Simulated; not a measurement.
# Os3IrMo2, a composed functional: a self-consistent calculation at fixed positions

Program: an electronic-structure code (development build), plane waves with its own PAW datasets. The cell is a crystal's, with a point defect. It was generated, and needn't be a real material.

## Input

Lengths are in Å, energies in eV and positions fractional. Keys for the starting density, mixing and convergence are left out.

```yaml
crystal:
  lattice:
    - [-0.086127, 3.57323, 3.662154]
    - [3.452937, 0.017661, 3.558366]
    - [3.481837, 3.498343, -0.011239]
  atoms:
    - { symbol: Os, position: [0.659861, 0.631301, 0.597731] }
    - { symbol: Os, position: [0.161896, 0.754079, 0.526774] }
    - { symbol: Ir, position: [0.719602, 0.647039, 0.047253] }
    - { symbol: Os, position: [0.636937, 0.12683, 0.62111] }
    - { symbol: Mo, position: [0.937064, 0.041151, 0.008056] }
    - { symbol: Mo, position: [0.339503, 0.277459, 0.179895] }
kpoints:
  mp_grid: { grid: [3, 3, 3], shift: [0, 0, 0] }
magnetization:
  spin_polarized: false
scf:
  occupations: { method: methfessel_paxton, width: 0.0221 }
hamiltonian:
  pseudopotentials: { kind: paw }
  xc:
    exchange: pbe
    correlation: pbe
    exx: { coeff: 0.288, omega: 0.334 }
basis:
  ecutwfc: 420
```

## Result

The hybrid ran on the mesh above. Its free energy and density were then corrected to a 4×5×5 mesh, by adding the change that a PBE run showed between the two meshes.

- Free energy: -56008.3890 eV per cell, -9334.7315 eV per atom (its zero depends on the PAW datasets)
- Valence electrons: 93
- k-points at the start of the run: 14
- Spin: not polarised

Electrons near each atom are the smooth valence density's integral over a sphere (radii in Å: Os 1.40, Ir 1.40, Mo 1.40). The spheres may overlap, only waves up to 11 Å⁻¹ are summed, and the values aren't ionic charges.

| Atom | Electrons |
|---|---|
| Os 1 | 15.53 |
| Os 2 | 15.41 |
| Ir 3 | 16.82 |
| Os 4 | 15.68 |
| Mo 5 | 12.87 |
| Mo 6 | 12.70 |

Long-wave Fourier components of the smooth valence density, as its integral over the cell times exp(-iG·r), in electrons:

| h k l | d, Å | Re | Im |
|---|---|---|---|
| 1 0 0 | 4.201 | -6.31 | 16.8 |
| 0 0 1 | 4.085 | -3.16 | 3.48 |
| 1 1 1 | 4.067 | -8.66 | -0.41 |
| 0 1 0 | 4.043 | 0.89 | 9.48 |
| 1 1 0 | 3.614 | 1.94 | 4.45 |
| 1 0 1 | 3.526 | -4.27 | 4.31 |
| 0 1 1 | 3.509 | -4.80 | -4.65 |
| 1 0 -1 | 2.558 | 14.6 | 6.93 |
| 2 1 1 | 2.556 | 9.45 | -2.15 |
| 1 -1 0 | 2.507 | 11.5 | -6.98 |
| 0 1 -1 | 2.492 | 5.35 | -8.44 |
| 1 2 1 | 2.478 | 6.79 | -12.1 |
| 1 1 2 | 2.468 | 11.3 | -0.40 |
| 2 1 0 | 2.207 | 21.1 | -4.04 |

This state isn't known to be the ground state.
